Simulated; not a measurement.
# Mg2CdSe4, r2SCAN0: a self-consistent calculation at fixed positions

Program: an electronic-structure code (development build), plane waves with its own PAW datasets. The cell is a known structure type with other elements put in, then strained and with its atoms displaced. It was generated, and needn't be a real material.

## Input

Lengths are in Å, energies in eV and positions fractional. Keys for the starting density, mixing and convergence are left out.

```yaml
crystal:
  lattice:
    - [0.004375, 5.582471, 0.028099]
    - [5.566198, 0.004375, -0.047121]
    - [2.829617, 2.766988, -5.248293]
  atoms:
    - { symbol: Mg, position: [0.739084, 0.242418, 0.526936] }
    - { symbol: Cd, position: [0.97801, 0.006698, 0.010061] }
    - { symbol: Se, position: [0.381523, 0.428301, 0.745302] }
    - { symbol: Se, position: [0.67111, 0.076501, 0.262654] }
    - { symbol: Se, position: [0.935009, 0.860829, 0.7039] }
    - { symbol: Se, position: [0.111168, 0.643345, 0.260493] }
    - { symbol: Mg, position: [0.519029, 0.473699, 0.97466] }
kpoints:
  mp_grid: { grid: [2, 2, 2], shift: [0, 0, 0] }
magnetization:
  spin_polarized: false
scf:
  occupations: { method: fermi_dirac, width: 0.0747 }
hamiltonian:
  pseudopotentials: { kind: paw }
  xc: r2scan0
basis:
  ecutwfc: 500
```

## Result

The hybrid ran on the mesh above. Its free energy and density were then corrected to a 4×4×4 mesh, by adding the change that an r2SCAN run showed between the two meshes.

- Free energy: -34030.0124 eV per cell, -4861.4303 eV per atom (its zero depends on the PAW datasets)
- Valence electrons: 104
- k-points at the start of the run: 8
- Spin: not polarised

Electrons near each atom are the smooth valence density's integral over a sphere (radii in Å: Mg 1.40, Cd 1.40, Se 1.40). The spheres may overlap, only waves up to 11 Å⁻¹ are summed, and the values aren't ionic charges.

| Atom | Electrons |
|---|---|
| Mg 1 | 9.30 |
| Cd 2 | 19.52 |
| Se 3 | 15.29 |
| Se 4 | 15.71 |
| Se 5 | 15.06 |
| Se 6 | 15.13 |
| Mg 7 | 9.48 |

Long-wave Fourier components of the smooth valence density, as its integral over the cell times exp(-iG·r), in electrons:

| h k l | d, Å | Re | Im |
|---|---|---|---|
| 0 0 1 | 5.238 | 10.7 | 1.23 |
| 0 1 1 | 4.950 | 7.57 | -6.72 |
| 1 0 0 | 4.947 | 14.3 | 11.1 |
| 1 0 1 | 4.906 | 11.4 | -11.1 |
| 0 1 0 | 4.881 | 8.98 | -1.55 |
| 1 1 1 | 3.945 | 15.9 | 4.86 |
| 1 -1 0 | 3.938 | 15.5 | 2.98 |
| 1 -1 -1 | 3.177 | 19.7 | -38.5 |
| 1 1 2 | 3.159 | 23.9 | -43.4 |
| 1 1 0 | 3.144 | 35.6 | 46.3 |
| 1 -1 1 | 3.119 | 31.8 | 41.3 |
| 0 1 2 | 2.981 | 10.0 | -20.8 |
| 1 0 -1 | 2.974 | -0.63 | -1.85 |
| 1 0 2 | 2.947 | 6.14 | 1.97 |

This state isn't known to be the ground state.
